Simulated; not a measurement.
# Sr4W4Co4, r2SCAN: a self-consistent calculation at fixed positions

Program: an electronic-structure code (development build), plane waves with its own PAW datasets. The cell is disordered. It was generated, and needn't be a real material.

## Input

Lengths are in Å, energies in eV and positions fractional. Keys for the starting density, mixing and convergence are left out.

```yaml
crystal:
  lattice:
    - [6.784545, 0.142323, -1.157512]
    - [1.487307, 6.224474, 1.628297]
    - [0.238126, 0.047571, 5.632511]
  atoms:
    - { symbol: Sr, position: [0.490948, 0.028364, 0.585811] }
    - { symbol: Sr, position: [0.734935, 0.302328, 0.824161] }
    - { symbol: Sr, position: [0.090355, 0.717517, 0.589659] }
    - { symbol: Sr, position: [0.315302, 0.320345, 0.041865] }
    - { symbol: W, position: [0.225622, 0.936412, 0.939206] }
    - { symbol: W, position: [0.723756, 0.609583, 0.345315] }
    - { symbol: W, position: [0.863098, 0.834184, 0.954641] }
    - { symbol: W, position: [0.082779, 0.294755, 0.536942] }
    - { symbol: Co, position: [0.515834, 0.643263, 0.92938] }
    - { symbol: Co, position: [0.035095, 0.093151, 0.223676] }
    - { symbol: Co, position: [0.730005, 0.233974, 0.318034] }
    - { symbol: Co, position: [0.357244, 0.600693, 0.307364] }
kpoints:
  mp_grid: { grid: [3, 3, 4], shift: [0.5, 0.0, 0.5] }
magnetization:
  spin_polarized: false
scf:
  occupations: { method: fermi_dirac }
  lower_state_search: "off"
hamiltonian:
  pseudopotentials: { kind: paw }
  xc: r2scan
basis:
  ecutwfc: 500
```

## Result

- Free energy: -76317.5376 eV per cell, -6359.7948 eV per atom (its zero depends on the PAW datasets)
- Energy extrapolated to zero smearing: -76317.2859 eV per cell
- Valence electrons: 164
- k-points at the start of the run: 18
- Spin: not polarised

Electrons near each atom are the smooth valence density's integral over a sphere (radii in Å: Sr 1.40, W 1.40, Co 1.39). The spheres may overlap, only waves up to 11 Å⁻¹ are summed, and the values aren't ionic charges.

| Atom | Electrons |
|---|---|
| Sr 1 | 8.39 |
| Sr 2 | 8.41 |
| Sr 3 | 8.41 |
| Sr 4 | 8.36 |
| W 5 | 12.59 |
| W 6 | 12.39 |
| W 7 | 12.30 |
| W 8 | 12.46 |
| Co 9 | 16.83 |
| Co 10 | 16.88 |
| Co 11 | 16.73 |
| Co 12 | 16.65 |

Long-wave Fourier components of the smooth valence density, as its integral over the cell times exp(-iG·r), in electrons:

| h k l | d, Å | Re | Im |
|---|---|---|---|
| 1 0 0 | 6.623 | 0.84 | 0.33 |
| 0 1 0 | 6.177 | -3.04 | -0.14 |
| 0 0 1 | 5.340 | 6.42 | -23.7 |
| 1 1 0 | 5.193 | 34.9 | -21.2 |
| 0 1 1 | 4.809 | -2.93 | 23.9 |
| 1 0 -1 | 4.605 | -13.2 | 1.10 |
| 1 -1 0 | 4.051 | 16.5 | 13.0 |
| 1 1 1 | 3.927 | 6.80 | -28.7 |
| 1 -1 -1 | 3.856 | 13.8 | 5.46 |
| 1 0 1 | 3.819 | -4.04 | -7.76 |
| 0 1 -1 | 3.551 | 21.2 | 11.0 |
| 1 1 -1 | 3.547 | 13.8 | 18.6 |
| 2 0 0 | 3.312 | -4.68 | -3.94 |
| 2 1 0 | 3.269 | -8.10 | 3.01 |

This state isn't known to be the ground state.
